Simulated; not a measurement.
# Rh3Cr3As3, a composed functional: a self-consistent calculation at fixed positions

Program: an electronic-structure code (development build), plane waves with its own PAW datasets. The cell is disordered. It was generated, and needn't be a real material.

## Input

Lengths are in Å, energies in eV and positions fractional. Keys for the starting density, mixing and convergence are left out.

```yaml
crystal:
  lattice:
    - [5.592333, 1.418272, -0.148291]
    - [-0.854404, 4.429152, -0.636153]
    - [-0.150173, -0.629171, 5.683195]
  atoms:
    - { symbol: Rh, position: [0.745462, 0.525066, 0.624394] }
    - { symbol: Rh, position: [0.980962, 0.481541, 0.166887] }
    - { symbol: Rh, position: [0.123696, 0.963441, 0.597057] }
    - { symbol: Cr, position: [0.719357, 0.971361, 0.344193] }
    - { symbol: Cr, position: [0.554228, 0.073983, 0.781818] }
    - { symbol: Cr, position: [0.316145, 0.59537, 0.85986] }
    - { symbol: As, position: [0.393443, 0.621714, 0.312089] }
    - { symbol: As, position: [0.935786, 0.926325, 0.97268] }
    - { symbol: As, position: [0.318951, 0.099761, 0.156557] }
kpoints:
  mp_grid: { grid: [3, 4, 3], shift: [0.5, 0.5, 0.0] }
magnetization:
  spin_polarized: false
scf:
  occupations: { method: fermi_dirac }
  lower_state_search: "off"
hamiltonian:
  pseudopotentials: { kind: paw }
  xc: { exchange: { slater: 0.65, pbe: 0.35 }, correlation: vwn5 }
basis:
  ecutwfc: 420
```

## Result

- Free energy: -43517.0926 eV per cell, -4835.2325 eV per atom (its zero depends on the PAW datasets)
- Energy extrapolated to zero smearing: -43516.8728 eV per cell
- Valence electrons: 138
- k-points at the start of the run: 18
- Spin: not polarised

Electrons near each atom are the smooth valence density's integral over a sphere (radii in Å: Rh 1.40, Cr 1.40, As 1.40). The spheres may overlap, only waves up to 11 Å⁻¹ are summed, and the values aren't ionic charges.

| Atom | Electrons |
|---|---|
| Rh 1 | 16.15 |
| Rh 2 | 16.33 |
| Rh 3 | 16.23 |
| Cr 4 | 13.42 |
| Cr 5 | 13.35 |
| Cr 6 | 13.32 |
| As 7 | 14.40 |
| As 8 | 14.50 |
| As 9 | 14.48 |

Long-wave Fourier components of the smooth valence density, as its integral over the cell times exp(-iG·r), in electrons:

| h k l | d, Å | Re | Im |
|---|---|---|---|
| 1 0 0 | 5.748 | 2.14 | -3.81 |
| 0 0 1 | 5.540 | 3.36 | -3.38 |
| 0 1 0 | 4.417 | 10.3 | 13.8 |
| 1 0 -1 | 4.126 | 12.7 | -7.79 |
| 0 1 -1 | 3.939 | 3.07 | -9.15 |
| 1 0 1 | 3.865 | 0.93 | -14.6 |
| 1 1 0 | 3.578 | 3.36 | 3.39 |
| 1 -1 0 | 3.431 | -1.01 | -3.38 |
| 1 1 -1 | 3.387 | -8.30 | 0.52 |
| 1 -1 1 | 3.127 | 11.9 | 8.36 |
| 0 1 1 | 3.112 | -0.22 | 0.21 |
| 2 0 0 | 2.874 | -4.88 | 13.0 |
| 0 0 2 | 2.770 | -16.1 | -6.44 |
| 1 -1 -1 | 2.744 | -17.8 | 2.76 |

This state isn't known to be the ground state.
